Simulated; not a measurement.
# Rb2Br6C2H2, r2SCAN: a self-consistent calculation at fixed positions

Program: an electronic-structure code (development build), plane waves with its own PAW datasets. The cell is a known structure type with other elements put in, at an estimated volume. It was generated, and needn't be a real material.

## Input

Lengths are in Å, energies in eV and positions fractional. Keys for the starting density, mixing and convergence are left out.

```yaml
crystal:
  lattice:
    - [-0.344347, 7.174315, 0.0]
    - [9.047891, 3.587157, 0.0]
    - [1.192976, 0.001024, -4.750829]
  atoms:
    - { symbol: Rb, position: [0.32784, 0.32442, 0.70458] }
    - { symbol: Rb, position: [0.67216, 0.67558, 0.29542] }
    - { symbol: Br, position: [0.80039, 0.37622, 0.9043] }
    - { symbol: Br, position: [0.19961, 0.62378, 0.0957] }
    - { symbol: Br, position: [0.71836, 0.15088, 0.2702] }
    - { symbol: Br, position: [0.28164, 0.84912, 0.7298] }
    - { symbol: Br, position: [0.10068, 0.15664, 0.2655] }
    - { symbol: Br, position: [0.89932, 0.84336, 0.7345] }
    - { symbol: C, position: [0.8801, 0.232, 0.138] }
    - { symbol: C, position: [0.1199, 0.768, 0.862] }
    - { symbol: H, position: [0.808599, 0.044301, 0.45357] }
    - { symbol: H, position: [0.191401, 0.955699, 0.54643] }
kpoints:
  mp_grid: { grid: [3, 2, 4], shift: [0.0, 0.5, 0.0] }
magnetization:
  spin_polarized: false
scf:
  occupations: { method: fermi_dirac, width: 0.0122 }
  lower_state_search: "off"
hamiltonian:
  pseudopotentials: { kind: paw }
  xc: r2scan
basis:
  ecutwfc: 500
```

## Result

- Free energy: -23825.3750 eV per cell, -1985.4479 eV per atom (its zero depends on the PAW datasets)
- Energy extrapolated to zero smearing: -23825.3737 eV per cell
- Valence electrons: 70
- k-points at the start of the run: 12
- Spin: not polarised

Electrons near each atom are the smooth valence density's integral over a sphere (radii in Å: Rb 1.40, Br 1.40, C 1.06, H 0.66). The spheres may overlap, only waves up to 11 Å⁻¹ are summed, and the values aren't ionic charges.

| Atom | Electrons |
|---|---|
| Rb 1 | 7.45 |
| Rb 2 | 7.45 |
| Br 3 | 7.03 |
| Br 4 | 7.03 |
| Br 5 | 7.13 |
| Br 6 | 7.13 |
| Br 7 | 6.99 |
| Br 8 | 6.99 |
| C 9 | 5.37 |
| C 10 | 5.37 |
| H 11 | 0.98 |
| H 12 | 0.98 |

Long-wave Fourier components of the smooth valence density, as its integral over the cell times exp(-iG·r), in electrons:

| h k l | d, Å | Re | Im |
|---|---|---|---|
| 0 1 0 | 8.933 | 0.89 | 0.00 |
| 1 0 0 | 6.767 | 9.67 | 0.00 |
| 1 1 0 | 6.553 | 10.3 | 0.00 |
| 0 0 1 | 4.751 | 5.01 | 0.00 |
| 0 1 1 | 4.695 | -12.6 | 0.00 |
| 1 -1 0 | 4.691 | 0.40 | 0.00 |
| 1 2 0 | 4.481 | 1.63 | 0.00 |
| 0 2 0 | 4.466 | -18.2 | 0.00 |
| 1 0 -1 | 4.068 | -5.95 | 0.00 |
| 1 1 1 | 4.021 | -3.06 | 0.00 |
| 0 1 -1 | 3.826 | -0.32 | 0.00 |
| 0 2 1 | 3.740 | -30.1 | 0.00 |
| 1 0 1 | 3.730 | 16.0 | 0.00 |
| 1 -1 -1 | 3.712 | -22.4 | 0.00 |

This state isn't known to be the ground state.
